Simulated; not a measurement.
# S6PdYb2, PBE: a self-consistent calculation at fixed positions

Program: an electronic-structure code (development build), plane waves with its own PAW datasets. The cell is a known structure type with other elements put in, then strained and with its atoms displaced. It was generated, and needn't be a real material.

## Input

Lengths are in Å, energies in eV and positions fractional. Keys for the starting density, mixing and convergence are left out.

```yaml
crystal:
  lattice:
    - [0.001811, 3.325081, 0.000312]
    - [5.986343, -1.659279, 0.019545]
    - [-1.62677, 1.660812, -9.162691]
  atoms:
    - { symbol: S, position: [0.005382, 0.778049, 0.760342] }
    - { symbol: S, position: [0.994572, 0.217283, 0.243817] }
    - { symbol: Pd, position: [0.020163, 0.994975, 0.999326] }
    - { symbol: S, position: [0.772297, 0.692305, 0.126612] }
    - { symbol: S, position: [0.223182, 0.308803, 0.874188] }
    - { symbol: Yb, position: [0.307173, 0.92608, 0.299209] }
    - { symbol: Yb, position: [0.690705, 0.074677, 0.707544] }
    - { symbol: S, position: [0.339759, 0.220749, 0.539199] }
    - { symbol: S, position: [0.666658, 0.788151, 0.466922] }
kpoints:
  mp_grid: { grid: [6, 3, 2], shift: [0.5, 0.0, 0.0] }
magnetization:
  spin_polarized: false
scf:
  occupations: { method: cold, width: 0.0657 }
  lower_state_search: "off"
hamiltonian:
  pseudopotentials: { kind: paw }
  xc: pbe
basis:
  ecutwfc: 420
```

## Result

- Free energy: -39978.9220 eV per cell, -4442.1024 eV per atom (its zero depends on the PAW datasets)
- Energy extrapolated to zero smearing: -39978.9221 eV per cell
- Valence electrons: 102
- k-points at the start of the run: 18
- Spin: not polarised

Electrons near each atom are the smooth valence density's integral over a sphere (radii in Å: S 1.32, Pd 1.40, Yb 1.40). The spheres may overlap, only waves up to 11 Å⁻¹ are summed, and the values aren't ionic charges.

| Atom | Electrons |
|---|---|
| S 1 | 5.31 |
| S 2 | 5.30 |
| Pd 3 | 17.39 |
| S 4 | 5.30 |
| S 5 | 5.30 |
| Yb 6 | 22.50 |
| Yb 7 | 22.50 |
| S 8 | 5.28 |
| S 9 | 5.31 |

Long-wave Fourier components of the smooth valence density, as its integral over the cell times exp(-iG·r), in electrons:

| h k l | d, Å | Re | Im |
|---|---|---|---|
| 0 0 1 | 9.157 | 1.70 | 0.53 |
| 0 1 0 | 5.891 | 54.2 | 0.39 |
| 0 1 -1 | 5.413 | -16.3 | 0.18 |
| 0 1 1 | 4.596 | 17.1 | 0.31 |
| 0 0 2 | 4.579 | -19.6 | 1.47 |
| 0 1 -2 | 3.975 | -8.20 | -0.43 |
| 0 1 2 | 3.339 | -19.6 | 2.14 |
| 1 0 0 | 3.179 | 3.51 | -1.52 |
| 1 -1 1 | 3.178 | 1.14 | -1.78 |
| 1 0 1 | 3.127 | -5.91 | -1.18 |
| 1 -1 0 | 3.126 | -3.30 | -2.00 |
| 0 0 3 | 3.053 | 28.0 | -1.15 |
| 0 2 -1 | 2.962 | -13.8 | 0.09 |
| 0 2 0 | 2.946 | 17.7 | 0.79 |

This state isn't known to be the ground state.
